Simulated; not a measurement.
# Li3In2, a composed functional: a self-consistent calculation at fixed positions

Program: an electronic-structure code (development build), plane waves with its own PAW datasets. The cell is strained, with displaced atoms. It was generated, and needn't be a real material.

## Input

Lengths are in Å, energies in eV and positions fractional. Keys for the starting density, mixing and convergence are left out.

```yaml
crystal:
  lattice:
    - [4.740835, 0.038217, -0.06977]
    - [-2.337321, 4.117667, 0.025087]
    - [-2.431584, 1.348109, 5.012138]
  atoms:
    - { symbol: Li, position: [0.023893, 0.034249, 0.047805] }
    - { symbol: Li, position: [0.512282, 0.717904, 0.190054] }
    - { symbol: Li, position: [0.715326, 0.463974, 0.846389] }
    - { symbol: In, position: [0.772518, 0.161727, 0.376141] }
    - { symbol: In, position: [0.129023, 0.826743, 0.574604] }
kpoints:
  mp_grid: { grid: [3, 3, 2], shift: [0, 0, 0] }
magnetization:
  spin_polarized: false
scf:
  occupations: { method: gaussian, width: 0.0109 }
hamiltonian:
  pseudopotentials: { kind: paw }
  xc:
    exchange: hjs_pbesol
    correlation: pbesol
    exx: { coeff: 0.306, omega: 0.248 }
basis:
  ecutwfc: 420
```

## Result

The hybrid ran on the mesh above. Its free energy and density were then corrected to a 5×5×4 mesh, by adding the change that a PBEsol run showed between the two meshes.

- Free energy: -11719.5817 eV per cell, -2343.9163 eV per atom (its zero depends on the PAW datasets)
- Valence electrons: 35
- k-points at the start of the run: 10
- Spin: not polarised

Electrons near each atom are the smooth valence density's integral over a sphere (radii in Å: Li 1.40, In 1.40). The spheres may overlap, only waves up to 11 Å⁻¹ are summed, and the values aren't ionic charges.

| Atom | Electrons |
|---|---|
| Li 1 | 2.64 |
| Li 2 | 2.87 |
| Li 3 | 2.69 |
| In 4 | 11.65 |
| In 5 | 11.62 |

Long-wave Fourier components of the smooth valence density, as its integral over the cell times exp(-iG·r), in electrons:

| h k l | d, Å | Re | Im |
|---|---|---|---|
| 0 0 1 | 4.979 | -12.2 | -3.59 |
| 0 1 0 | 3.991 | 8.83 | 1.51 |
| 1 -1 -1 | 3.963 | -1.89 | 0.82 |
| 1 0 0 | 3.962 | 7.22 | 4.39 |
| 1 0 -1 | 3.664 | -12.9 | -2.47 |
| 0 1 1 | 3.612 | -13.0 | -4.87 |
| 1 -1 0 | 3.549 | -6.93 | -2.60 |
| 1 -1 -2 | 2.788 | 6.69 | 0.49 |
| 0 1 -1 | 2.778 | 0.17 | 1.47 |
| 1 0 1 | 2.736 | 1.58 | 2.60 |
| 0 0 2 | 2.489 | 3.25 | 0.70 |
| 1 0 -2 | 2.455 | 16.3 | -0.76 |
| 0 1 2 | 2.417 | 14.3 | 0.54 |
| 1 1 0 | 2.400 | 13.6 | 0.45 |

This state isn't known to be the ground state.
